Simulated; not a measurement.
# Sn2N4S4C4, a composed functional: a self-consistent calculation at fixed positions

Program: an electronic-structure code (development build), plane waves with its own PAW datasets. The cell is disordered. It was generated, and needn't be a real material.

## Input

Lengths are in Å, energies in eV and positions fractional. Keys for the starting density, mixing and convergence are left out.

```yaml
crystal:
  lattice:
    - [6.09987, 0.956225, -1.217304]
    - [2.029765, 7.132943, -0.110009]
    - [-1.391665, -1.079773, 7.116057]
  atoms:
    - { symbol: Sn, position: [0.040272, 0.495998, 0.594385] }
    - { symbol: Sn, position: [0.24782, 0.916934, 0.750568] }
    - { symbol: "N", position: [0.38439, 0.922435, 0.201255] }
    - { symbol: "N", position: [0.561211, 0.011858, 0.631678] }
    - { symbol: "N", position: [0.642749, 0.422426, 0.006816] }
    - { symbol: "N", position: [0.126398, 0.860428, 0.319519] }
    - { symbol: S, position: [0.491824, 0.512671, 0.343213] }
    - { symbol: S, position: [0.744959, 0.281796, 0.681402] }
    - { symbol: C, position: [0.799501, 0.889294, 0.420326] }
    - { symbol: C, position: [0.903326, 0.967682, 0.944593] }
    - { symbol: C, position: [0.24181, 0.653987, 0.992999] }
    - { symbol: C, position: [0.761122, 0.6289, 0.871733] }
    - { symbol: S, position: [0.567979, 0.13751, 0.108497] }
    - { symbol: S, position: [0.11938, 0.3104, 0.191066] }
kpoints:
  mp_grid: { grid: [4, 3, 3], shift: [0.0, 0.0, 0.5] }
magnetization:
  spin_polarized: false
scf:
  occupations: { method: fermi_dirac }
  lower_state_search: "off"
hamiltonian:
  pseudopotentials: { kind: paw }
  xc: { exchange: rpw86, correlation: none }
basis:
  ecutwfc: 420
```

## Result

- Free energy: -18086.0050 eV per cell, -1291.8575 eV per atom (its zero depends on the PAW datasets)
- Energy extrapolated to zero smearing: -18085.8021 eV per cell
- Valence electrons: 88
- k-points at the start of the run: 19
- Spin: not polarised

Electrons near each atom are the smooth valence density's integral over a sphere (radii in Å: Sn 1.40, N 1.02, S 1.32, C 1.06). The spheres may overlap, only waves up to 11 Å⁻¹ are summed, and the values aren't ionic charges.

| Atom | Electrons |
|---|---|
| Sn 1 | 11.86 |
| Sn 2 | 11.86 |
| N 3 | 4.13 |
| N 4 | 4.18 |
| N 5 | 4.15 |
| N 6 | 4.14 |
| S 7 | 4.82 |
| S 8 | 4.86 |
| C 9 | 2.96 |
| C 10 | 2.95 |
| C 11 | 2.99 |
| C 12 | 2.96 |
| S 13 | 4.81 |
| S 14 | 4.81 |

Long-wave Fourier components of the smooth valence density, as its integral over the cell times exp(-iG·r), in electrons:

| h k l | d, Å | Re | Im |
|---|---|---|---|
| 0 1 0 | 6.741 | 3.08 | 4.35 |
| 0 0 1 | 6.728 | -2.05 | 8.17 |
| 1 0 0 | 5.374 | 2.64 | -6.95 |
| 1 1 0 | 5.254 | 2.32 | -3.84 |
| 1 1 -1 | 5.211 | 3.95 | -1.97 |
| 1 0 -1 | 5.158 | -7.39 | -5.60 |
| 0 1 -1 | 4.894 | 7.01 | -3.11 |
| 0 1 1 | 4.639 | 1.12 | -0.34 |
| 1 0 1 | 3.631 | -7.86 | 7.25 |
| 1 -1 0 | 3.603 | -17.7 | -9.39 |
| 1 1 1 | 3.540 | 14.4 | -4.93 |
| 1 2 -1 | 3.534 | -14.5 | -8.85 |
| 1 1 -2 | 3.501 | -5.42 | -0.78 |
| 1 2 0 | 3.496 | 9.06 | 1.55 |

This state isn't known to be the ground state.
